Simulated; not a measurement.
# O8Er4Li4, a composed functional: a self-consistent calculation at fixed positions

Program: an electronic-structure code (development build), plane waves with its own PAW datasets. The cell is disordered. It was generated, and needn't be a real material.

## Input

Lengths are in Å, energies in eV and positions fractional. Keys for the starting density, mixing and convergence are left out.

```yaml
crystal:
  lattice:
    - [6.568366, 0.382892, -0.783098]
    - [-0.57414, 6.471441, 0.467691]
    - [-0.916586, -1.134768, 5.096485]
  atoms:
    - { symbol: O, position: [0.547062, 0.393201, 0.093247] }
    - { symbol: O, position: [0.611402, 0.580362, 0.358899] }
    - { symbol: O, position: [0.457191, 0.334689, 0.458608] }
    - { symbol: O, position: [0.99195, 0.27445, 0.592635] }
    - { symbol: O, position: [0.704479, 0.173319, 0.001576] }
    - { symbol: O, position: [0.667026, 0.040701, 0.534781] }
    - { symbol: O, position: [0.524927, 0.286321, 0.779599] }
    - { symbol: O, position: [0.326907, 0.429121, 0.182734] }
    - { symbol: Er, position: [0.568804, 0.758296, 0.964956] }
    - { symbol: Er, position: [0.251125, 0.099628, 0.898229] }
    - { symbol: Er, position: [0.927827, 0.4851, 0.234751] }
    - { symbol: Er, position: [0.010664, 0.977218, 0.286604] }
    - { symbol: Li, position: [0.839968, 0.79504, 0.647919] }
    - { symbol: Li, position: [0.266511, 0.456047, 0.671441] }
    - { symbol: Li, position: [0.344452, 0.719769, 0.386729] }
    - { symbol: Li, position: [0.76101, 0.434942, 0.67963] }
kpoints:
  mp_grid: { grid: [3, 3, 4], shift: [0.5, 0.5, 0.5] }
magnetization:
  spin_polarized: false
scf:
  occupations: { method: fermi_dirac }
  lower_state_search: standard
hamiltonian:
  pseudopotentials: { kind: paw }
  xc: { exchange: r2scan, correlation: pbe }
basis:
  ecutwfc: 500
```

## Result

- Free energy: -53731.1814 eV per cell, -3358.1988 eV per atom (its zero depends on the PAW datasets)
- Energy extrapolated to zero smearing: -53730.4506 eV per cell
- Valence electrons: 148
- k-points at the start of the run: 18
- Spin: not polarised

Electrons near each atom are the smooth valence density's integral over a sphere (radii in Å: O 0.95, Er 1.40, Li 1.40). The spheres may overlap, only waves up to 11 Å⁻¹ are summed, and the values aren't ionic charges.

| Atom | Electrons |
|---|---|
| O 1 | 5.61 |
| O 2 | 5.66 |
| O 3 | 5.52 |
| O 4 | 5.65 |
| O 5 | 5.54 |
| O 6 | 5.41 |
| O 7 | 5.61 |
| O 8 | 5.61 |
| Er 9 | 20.02 |
| Er 10 | 20.02 |
| Er 11 | 20.04 |
| Er 12 | 20.04 |
| Li 13 | 3.04 |
| Li 14 | 3.26 |
| Li 15 | 3.05 |
| Li 16 | 3.36 |

Long-wave Fourier components of the smooth valence density, as its integral over the cell times exp(-iG·r), in electrons:

| h k l | d, Å | Re | Im |
|---|---|---|---|
| 0 1 0 | 6.439 | 1.02 | -13.1 |
| 1 0 0 | 6.305 | -2.86 | 6.45 |
| 0 0 1 | 5.007 | 19.1 | -20.6 |
| 1 -1 0 | 4.699 | 24.6 | -7.85 |
| 1 0 -1 | 4.677 | -30.1 | 21.7 |
| 1 1 0 | 4.333 | -3.21 | -20.8 |
| 0 1 -1 | 4.267 | -2.81 | -11.1 |
| 1 1 -1 | 3.930 | -16.8 | -6.30 |
| 0 1 1 | 3.698 | 14.7 | 20.5 |
| 1 -1 -1 | 3.653 | 8.32 | -0.73 |
| 1 0 1 | 3.443 | -8.86 | -30.7 |
| 1 -1 1 | 3.237 | 2.37 | -3.94 |
| 0 2 0 | 3.219 | 15.2 | 2.25 |
| 2 0 0 | 3.153 | 21.7 | -5.79 |

This state isn't known to be the ground state.
